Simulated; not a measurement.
# Rb2AuPdS2, PBEsol +U with spin-orbit coupling: a self-consistent calculation at fixed positions

Program: an electronic-structure code (development build), plane waves with its own PAW datasets. The cell is a crystal's, with a point defect. It was generated, and needn't be a real material.

## Input

Lengths are in Å, energies in eV and positions fractional. Keys for the starting density, mixing and convergence are left out.

```yaml
crystal:
  lattice:
    - [3.308336, 4.045085, -0.10798]
    - [3.300086, -4.038339, -0.069896]
    - [0.176724, 0.030941, -6.602858]
  atoms:
    - { symbol: Rb, position: [0.368142, 0.633632, 0.751473] }
    - { symbol: Rb, position: [0.617845, 0.387022, 0.248676] }
    - { symbol: Au, position: [0.01091, 0.008085, 0.999438] }
    - { symbol: Pd, position: [0.994208, 0.996517, 0.493545], spin: 1, spin_axis: [0.02675, 0.00468, -0.99963] }
    - { symbol: S, position: [0.801216, 0.191107, 0.754268] }
    - { symbol: S, position: [0.202865, 0.813928, 0.247779] }
kpoints:
  mp_grid: { grid: [4, 4, 3], shift: [0.0, 0.0, 0.0] }
magnetization:
  noncollinear: true
  spin_orbit: true
scf:
  occupations: { method: gaussian, width: 0.0109 }
hamiltonian:
  pseudopotentials: { kind: paw_fr }
  xc: pbesol
  hubbard:
    projectors: all-electron-ortho-atomic
    sites: [{ species: Pd, l: d, u_eff: 3.28 }]
basis:
  ecutwfc: 420
```

## Result

- Free energy: -28159.9409 eV per cell, -4693.3235 eV per atom (its zero depends on the PAW datasets)
- Energy extrapolated to zero smearing: -28159.9408 eV per cell
- Valence electrons: 67
- k-points at the start of the run: 48
- Spin: spinor wavefunctions
- Total spin moment of the cell: about (0.1, 0.4, -0.8) μB

Electrons near each atom are the smooth valence density's integral over a sphere (radii in Å: Rb 1.40, Au 1.40, Pd 1.40, S 1.32). The spheres may overlap, only waves up to 11 Å⁻¹ are summed, and the values aren't ionic charges. The spin moments are the program's own, under a smooth weight round each atom that overlaps its neighbours', so an atom can show some of a neighbour's spin and they needn't add up to the total.

| Atom | Electrons | Spin moment (x, y, z), μB |
|---|---|---|
| Rb 1 | 7.46 | 0.00, 0.00, 0.00 |
| Rb 2 | 7.46 | 0.00, 0.00, 0.00 |
| Au 3 | 17.98 | 0.01, 0.04, -0.07 |
| Pd 4 | 17.37 | 0.04, 0.13, -0.25 |
| S 5 | 5.40 | 0.02, 0.08, -0.15 |
| S 6 | 5.45 | 0.03, 0.08, -0.15 |

Eigenvalues of the Hubbard occupation matrices (spin and orbital together):

- Pd 4 4d: 0.71 0.89 0.91 0.98 0.98 0.99 0.99 0.99 1.00 1.00

Long-wave Fourier components of the smooth valence density, as its integral over the cell times exp(-iG·r), in electrons:

| h k l | d, Å | Re | Im |
|---|---|---|---|
| 0 0 1 | 6.596 | 1.01 | -0.60 |
| 1 0 0 | 5.117 | 24.8 | -0.97 |
| 0 1 0 | 5.109 | 25.4 | 0.08 |
| 1 0 1 | 4.139 | 0.91 | -1.54 |
| 0 1 1 | 4.110 | -0.44 | -1.21 |
| 1 -1 0 | 4.042 | 22.5 | -0.06 |
| 0 1 -1 | 3.971 | 1.02 | -0.95 |
| 1 0 -1 | 3.953 | -0.47 | -1.37 |
| 1 -1 1 | 3.460 | -13.7 | -1.94 |
| 1 -1 -1 | 3.432 | 13.6 | 1.16 |
| 1 1 0 | 3.301 | 40.2 | -1.14 |
| 0 0 2 | 3.298 | 9.63 | 1.20 |
| 1 1 1 | 3.017 | -0.27 | -2.50 |
| 1 1 -1 | 2.890 | 0.54 | -1.59 |

This state isn't known to be the ground state.
